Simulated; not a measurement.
# O10Mo2V2, PBE +U: a self-consistent calculation at fixed positions

Program: an electronic-structure code (development build), plane waves with its own PAW datasets. The cell matches entry 1535988 of the Crystallography Open Database, at 1.048 times its volume per atom.

## Input

Lengths are in Å, energies in eV and positions fractional. Keys for the starting density, mixing and convergence are left out.

```yaml
crystal:
  lattice:
    - [6.71299775, 0.0, 0.0]
    - [0.0, 6.71299775, 0.0]
    - [0.0, 0.0, 4.33249345]
  atoms:
    - { symbol: O, position: [0.25, 0.25, 0.2327] }
    - { symbol: O, position: [0.75, 0.75, 0.7673] }
    - { symbol: O, position: [0.7034, 0.4623, 0.2597] }
    - { symbol: O, position: [0.0377, 0.7034, 0.2597] }
    - { symbol: O, position: [0.7966, 0.0377, 0.2597] }
    - { symbol: O, position: [0.4623, 0.7966, 0.2597] }
    - { symbol: O, position: [0.2966, 0.5377, 0.7403] }
    - { symbol: O, position: [0.9623, 0.2966, 0.7403] }
    - { symbol: O, position: [0.2034, 0.9623, 0.7403] }
    - { symbol: O, position: [0.5377, 0.2034, 0.7403] }
    - { symbol: Mo, position: [0.25, 0.75, 0.5] }
    - { symbol: Mo, position: [0.75, 0.25, 0.5] }
    - { symbol: V, position: [0.25, 0.25, 0.8395] }
    - { symbol: V, position: [0.75, 0.75, 0.1605] }
kpoints:
  mp_grid: { grid: [3, 3, 4], shift: [0.5, 0.5, 0.0] }
magnetization:
  spin_polarized: true
scf:
  occupations: { method: fermi_dirac }
hamiltonian:
  pseudopotentials: { kind: paw }
  xc: pbe
  hubbard:
    projectors: all-electron-ortho-atomic
    sites: [{ species: V, l: d, u_eff: 1.98 }]
basis:
  ecutwfc: 420
```

## Result

- Free energy: -21412.5149 eV per cell, -1529.4654 eV per atom (its zero depends on the PAW datasets)
- Energy extrapolated to zero smearing: -21412.5148 eV per cell
- Valence electrons: 114
- k-points at the start of the run: 19 (the crystal's symmetry wasn't imposed)
- Spin: collinear
- Total spin moment of the cell: about 0.0 μB

Electrons near each atom are the smooth valence density's integral over a sphere (radii in Å: O 0.95, Mo 1.40, V 1.40). The spheres may overlap, only waves up to 11 Å⁻¹ are summed, and the values aren't ionic charges. The spin moments are the program's own, from other spheres that don't overlap.

| Atom | Electrons | Spin moment, μB |
|---|---|---|
| O 1 | 5.60 | -0.13 |
| O 2 | 5.60 | 0.13 |
| O 3 | 5.73 | 0.01 |
| O 4 | 5.73 | 0.01 |
| O 5 | 5.73 | 0.01 |
| O 6 | 5.73 | 0.01 |
| O 7 | 5.73 | -0.01 |
| O 8 | 5.73 | -0.01 |
| O 9 | 5.73 | -0.01 |
| O 10 | 5.73 | -0.01 |
| Mo 11 | 14.07 | 0.00 |
| Mo 12 | 14.07 | 0.00 |
| V 13 | 13.03 | 0.73 |
| V 14 | 13.03 | -0.73 |

Long-wave Fourier components of the smooth valence density, as its integral over the cell times exp(-iG·r), in electrons:

| h k l | d, Å | Re | Im |
|---|---|---|---|
| 1 1 0 | 4.747 | -0.93 | 0.00 |
| 1 -1 0 | 4.747 | 0.93 | 0.00 |
| 0 0 1 | 4.332 | -10.4 | 0.00 |
| 0 1 1 | 3.640 | 19.9 | 0.00 |
| 0 1 -1 | 3.640 | -19.9 | 0.00 |
| 1 0 1 | 3.640 | 19.9 | 0.00 |
| 1 0 -1 | 3.640 | -19.9 | 0.00 |
| 0 2 0 | 3.357 | -42.3 | 0.00 |
| 2 0 0 | 3.357 | -42.3 | 0.00 |
| 1 1 1 | 3.200 | -26.6 | 0.00 |
| 1 1 -1 | 3.200 | -26.6 | 0.00 |
| 1 -1 1 | 3.200 | 26.6 | 0.00 |
| 1 -1 -1 | 3.200 | 26.6 | 0.00 |
| 0 2 1 | 2.653 | 4.10 | 0.00 |

This state isn't known to be the ground state.
